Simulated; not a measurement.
# B6Cr2Th, PBE: a self-consistent calculation at fixed positions

Program: an electronic-structure code (development build), plane waves with its own PAW datasets. The cell is strained, with displaced atoms. It was generated, and needn't be a real material.

## Input

Lengths are in Å, energies in eV and positions fractional. Keys for the starting density, mixing and convergence are left out.

```yaml
crystal:
  lattice:
    - [-1.68918, 3.401929, 4.365941]
    - [3.19451, 0.039607, -0.100627]
    - [1.771842, 3.304976, -4.258329]
  atoms:
    - { symbol: B, position: [0.539193, 0.332925, 0.931893] }
    - { symbol: B, position: [0.069186, 0.334532, 0.455173] }
    - { symbol: B, position: [0.459938, 0.698257, 0.058929] }
    - { symbol: B, position: [0.93609, 0.726905, 0.532559] }
    - { symbol: Cr, position: [0.342918, 0.870809, 0.636495] }
    - { symbol: Cr, position: [0.644021, 0.157612, 0.323546] }
    - { symbol: Th, position: [0.99799, 0.98508, 0.015921] }
    - { symbol: B, position: [0.650139, 0.495544, 0.641525] }
    - { symbol: B, position: [0.348952, 0.497761, 0.356305] }
kpoints:
  mp_grid: { grid: [4, 6, 4], shift: [0.0, 0.0, 0.5] }
magnetization:
  spin_polarized: false
scf:
  occupations: { method: fermi_dirac }
  lower_state_search: "off"
hamiltonian:
  pseudopotentials: { kind: paw }
  xc: pbe
basis:
  ecutwfc: 420
```

## Result

- Free energy: -20929.0725 eV per cell, -2325.4525 eV per atom (its zero depends on the PAW datasets)
- Energy extrapolated to zero smearing: -20929.0037 eV per cell
- Valence electrons: 58
- k-points at the start of the run: 48
- Spin: not polarised

Electrons near each atom are the smooth valence density's integral over a sphere (radii in Å: B 1.15, Cr 1.40, Th 1.40). The spheres may overlap, only waves up to 11 Å⁻¹ are summed, and the values aren't ionic charges.

| Atom | Electrons |
|---|---|
| B 1 | 3.24 |
| B 2 | 3.24 |
| B 3 | 3.20 |
| B 4 | 3.15 |
| Cr 5 | 14.09 |
| Cr 6 | 14.07 |
| Th 7 | 8.71 |
| B 8 | 3.13 |
| B 9 | 3.28 |

Long-wave Fourier components of the smooth valence density, as the integral over the cell of the density times exp(-iG·r), in electrons:

| h k l | d, Å | Re | Im |
|---|---|---|---|
| 1 0 0 | 5.352 | -9.05 | -0.58 |
| 0 0 1 | 5.182 | -8.43 | -2.57 |
| 1 0 -1 | 4.254 | -3.72 | 1.70 |
| 1 0 1 | 3.351 | 17.3 | 2.76 |
| 1 -1 -1 | 3.050 | 9.30 | 0.01 |
| 0 1 0 | 2.926 | 10.3 | -0.47 |
| 0 1 1 | 2.909 | -13.1 | -0.68 |
| 1 -1 0 | 2.851 | -12.6 | -2.60 |
| 2 0 0 | 2.676 | 0.28 | -0.46 |
| 2 0 -1 | 2.643 | 18.4 | -0.32 |
| 0 0 2 | 2.591 | -0.79 | -1.96 |
| 1 0 -2 | 2.581 | 17.3 | -2.90 |
| 1 -1 -2 | 2.451 | 10.3 | -0.56 |
| 2 -1 -1 | 2.450 | 9.20 | 0.25 |

This state isn't known to be the ground state. Spin polarisation was switched off, and a magnetic state may lie much lower.
